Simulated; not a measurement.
# Si2Cl6Ni2, CAM-B3LYP: a self-consistent calculation at fixed positions

Program: an electronic-structure code (development build), plane waves with its own PAW datasets. The cell is a known structure type with other elements put in, at an estimated volume. It was generated, and needn't be a real material.

## Input

Lengths are in Å, energies in eV and positions fractional. Keys for the starting density, mixing and convergence are left out.

```yaml
crystal:
  lattice:
    - [6.379554, 0.0, 0.0]
    - [-3.189777, 5.524859, 0.0]
    - [0.0, 0.0, 5.417347]
  atoms:
    - { symbol: Si, position: [0.3333, 0.6667, 0.75] }
    - { symbol: Si, position: [0.6666, 0.3333, 0.25] }
    - { symbol: Cl, position: [0.1566, 0.8434, 0.25] }
    - { symbol: Cl, position: [0.3132, 0.1566, 0.75] }
    - { symbol: Cl, position: [0.1566, 0.3132, 0.25] }
    - { symbol: Cl, position: [0.8434, 0.1566, 0.75] }
    - { symbol: Cl, position: [0.6868, 0.8434, 0.25] }
    - { symbol: Cl, position: [0.8434, 0.6868, 0.75] }
    - { symbol: Ni, position: [0.0, 0.0, 0.0] }
    - { symbol: Ni, position: [0.0, 0.0, 0.5] }
kpoints:
  mp_grid: { grid: [2, 2, 2], shift: [0, 0, 0] }
magnetization:
  spin_polarized: false
scf:
  occupations: { method: fermi_dirac }
hamiltonian:
  pseudopotentials: { kind: paw }
  xc: cam_b3lyp
total_charge: 2
basis:
  ecutwfc: 420
```

## Result

The hybrid ran on the mesh above. Its free energy and density were then corrected to a 3×3×4 mesh, by adding the change that a BLYP run showed between the two meshes.

- Free energy: -19493.7107 eV per cell, -1949.3711 eV per atom (its zero depends on the PAW datasets)
- Valence electrons: 84
- k-points at the start of the run: 6
- Spin: not polarised

Electrons near each atom are the smooth valence density's integral over a sphere (radii in Å: Si 1.40, Cl 1.28, Ni 1.38). The spheres may overlap, only waves up to 11 Å⁻¹ are summed, and the values aren't ionic charges.

| Atom | Electrons |
|---|---|
| Si 1 | 2.06 |
| Si 2 | 2.06 |
| Cl 3 | 6.28 |
| Cl 4 | 6.28 |
| Cl 5 | 6.27 |
| Cl 6 | 6.28 |
| Cl 7 | 6.28 |
| Cl 8 | 6.27 |
| Ni 9 | 18.31 |
| Ni 10 | 18.31 |

Long-wave Fourier components of the smooth valence density, as its integral over the cell times exp(-iG·r), in electrons:

| h k l | d, Å | Re | Im |
|---|---|---|---|
| 0 1 0 | 5.525 | 38.5 | 0.00 |
| 1 0 0 | 5.525 | 38.4 | 0.00 |
| 1 -1 0 | 5.525 | 38.4 | 0.00 |
| 0 1 1 | 3.868 | 4.47 | 0.00 |
| 0 1 -1 | 3.868 | -4.47 | 0.00 |
| 1 0 1 | 3.868 | -4.40 | 0.00 |
| 1 0 -1 | 3.868 | 4.40 | 0.00 |
| 1 -1 1 | 3.868 | 4.40 | 0.00 |
| 1 -1 -1 | 3.868 | -4.40 | 0.00 |
| 1 1 0 | 3.190 | 22.3 | 0.00 |
| 1 -2 0 | 3.190 | 22.3 | 0.00 |
| 2 -1 0 | 3.190 | 22.2 | 0.00 |
| 0 2 0 | 2.762 | 16.4 | 0.00 |
| 2 0 0 | 2.762 | 16.3 | 0.00 |

This state isn't known to be the ground state.
